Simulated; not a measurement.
# Dy2Ag4In2, PBE: a self-consistent calculation at fixed positions

Program: an electronic-structure code (development build), plane waves with its own PAW datasets. The cell is a slab in vacuum. It was generated, and needn't be a real material.

## Input

Lengths are in Å, energies in eV and positions fractional. Keys for the starting density, mixing and convergence are left out.

```yaml
crystal:
  lattice:
    - [4.794704, 0.0, 0.0]
    - [2.461472, -4.150526, 0.0]
    - [0.0, 0.0, 18.896341]
  atoms:
    - { symbol: Dy, position: [0.084133, 0.149053, 0.082982] }
    - { symbol: Dy, position: [0.4137, 0.481749, 0.281005] }
    - { symbol: Ag, position: [0.441777, 0.467432, 0.127675] }
    - { symbol: Ag, position: [0.75183, 0.821774, 0.343956] }
    - { symbol: Ag, position: [0.779471, 0.787075, 0.025289] }
    - { symbol: Ag, position: [0.126697, 0.103217, 0.236904] }
    - { symbol: In, position: [0.732838, 0.841816, 0.192508] }
    - { symbol: In, position: [0.114946, 0.168924, 0.38683] }
kpoints:
  mp_grid: { grid: [5, 4, 1], shift: [0.0, 0.0, 0.0] }
magnetization:
  spin_polarized: false
scf:
  occupations: { method: fermi_dirac }
  lower_state_search: "off"
hamiltonian:
  pseudopotentials: { kind: paw }
  xc: pbe
basis:
  ecutwfc: 420
```

## Result

- Free energy: -62760.7883 eV per cell, -7845.0985 eV per atom (its zero depends on the PAW datasets)
- Energy extrapolated to zero smearing: -62759.9616 eV per cell
- Valence electrons: 142
- k-points at the start of the run: 11
- Spin: not polarised

Electrons near each atom are the smooth valence density's integral over a sphere (radii in Å: Dy 1.40, Ag 1.40, In 1.40). The spheres may overlap, only waves up to 11 Å⁻¹ are summed, and the values aren't ionic charges.

| Atom | Electrons |
|---|---|
| Dy 1 | 17.96 |
| Dy 2 | 18.04 |
| Ag 3 | 18.18 |
| Ag 4 | 18.16 |
| Ag 5 | 18.03 |
| Ag 6 | 18.30 |
| In 7 | 11.61 |
| In 8 | 11.42 |

Long-wave Fourier components of the smooth valence density, as its integral over the cell times exp(-iG·r), in electrons:

| h k l | d, Å | Re | Im |
|---|---|---|---|
| 0 0 1 | 18.896 | 30.8 | -100 |
| 0 0 2 | 9.448 | -23.5 | -15.2 |
| 0 0 3 | 6.299 | 20.9 | -13.3 |
| 0 0 4 | 4.724 | -4.26 | -26.8 |
| 1 1 0 | 4.180 | -9.60 | -4.60 |
| 0 1 0 | 4.151 | 10.9 | 1.94 |
| 1 0 0 | 4.124 | 5.45 | 1.49 |
| 1 1 1 | 4.081 | -2.40 | -0.61 |
| 1 1 -1 | 4.081 | 3.40 | 1.38 |
| 0 1 1 | 4.054 | -3.91 | -2.03 |
| 0 1 -1 | 4.054 | 2.87 | 7.69 |
| 1 0 1 | 4.029 | -4.64 | 6.07 |
| 1 0 -1 | 4.029 | 8.27 | 2.88 |
| 1 1 2 | 3.822 | -17.3 | -16.7 |

This state isn't known to be the ground state.
